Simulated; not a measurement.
# CsZn4As3, PBE0: a self-consistent calculation at fixed positions

Program: an electronic-structure code (development build), plane waves with its own PAW datasets. The cell matches entry 4326066 of the Crystallography Open Database, at 0.991 times its volume per atom.

## Input

Lengths are in Å, energies in eV and positions fractional. Keys for the starting density, mixing and convergence are left out.

```yaml
crystal:
  lattice:
    - [4.16645, 0.0, 0.0]
    - [0.0, 4.16645, 0.0]
    - [0.0, 0.0, 10.539507]
  atoms:
    - { symbol: Cs, position: [0.0, 0.0, 0.5] }
    - { symbol: Zn, position: [0.0, 0.5, 0.15487] }
    - { symbol: Zn, position: [0.5, 0.0, 0.15487] }
    - { symbol: Zn, position: [0.0, 0.5, 0.84513] }
    - { symbol: Zn, position: [0.5, 0.0, 0.84513] }
    - { symbol: As, position: [0.5, 0.5, 0.28373] }
    - { symbol: As, position: [0.5, 0.5, 0.71627] }
    - { symbol: As, position: [0.0, 0.0, 0.0] }
kpoints:
  mp_grid: { grid: [3, 3, 1], shift: [0, 0, 0] }
magnetization:
  spin_polarized: false
scf:
  occupations: { method: fermi_dirac }
hamiltonian:
  pseudopotentials: { kind: paw }
  xc: pbe0
basis:
  ecutwfc: 420
```

## Result

The hybrid ran on the mesh above. Its free energy and density were then corrected to a 4×4×2 mesh, by adding the change that a PBE run showed between the two meshes.

- Free energy: -33525.3708 eV per cell, -4190.6714 eV per atom (its zero depends on the PAW datasets)
- Valence electrons: 102
- k-points at the start of the run: 3
- Spin: not polarised

Electrons near each atom are the smooth valence density's integral over a sphere (radii in Å: Cs 1.40, Zn 1.40, As 1.40). The spheres may overlap, only waves up to 11 Å⁻¹ are summed, and the values aren't ionic charges.

| Atom | Electrons |
|---|---|
| Cs 1 | 6.73 |
| Zn 2 | 11.29 |
| Zn 3 | 11.29 |
| Zn 4 | 11.29 |
| Zn 5 | 11.29 |
| As 6 | 14.27 |
| As 7 | 14.27 |
| As 8 | 14.35 |

Long-wave Fourier components of the smooth valence density, as its integral over the cell times exp(-iG·r), in electrons:

| h k l | d, Å | Re | Im |
|---|---|---|---|
| 0 0 1 | 10.540 | 26.3 | 0.00 |
| 0 0 2 | 5.270 | -20.1 | 0.00 |
| 0 1 0 | 4.166 | -7.33 | 0.00 |
| 1 0 0 | 4.166 | -7.33 | 0.00 |
| 0 1 1 | 3.875 | 12.1 | 0.00 |
| 0 1 -1 | 3.875 | 12.1 | 0.00 |
| 1 0 1 | 3.875 | 12.1 | 0.00 |
| 1 0 -1 | 3.875 | 12.1 | 0.00 |
| 0 0 3 | 3.513 | -15.1 | 0.00 |
| 0 1 2 | 3.268 | 33.6 | 0.00 |
| 0 1 -2 | 3.268 | 33.6 | 0.00 |
| 1 0 2 | 3.268 | 33.6 | 0.00 |
| 1 0 -2 | 3.268 | 33.6 | 0.00 |
| 1 1 0 | 2.946 | -0.49 | 0.00 |

This state isn't known to be the ground state.
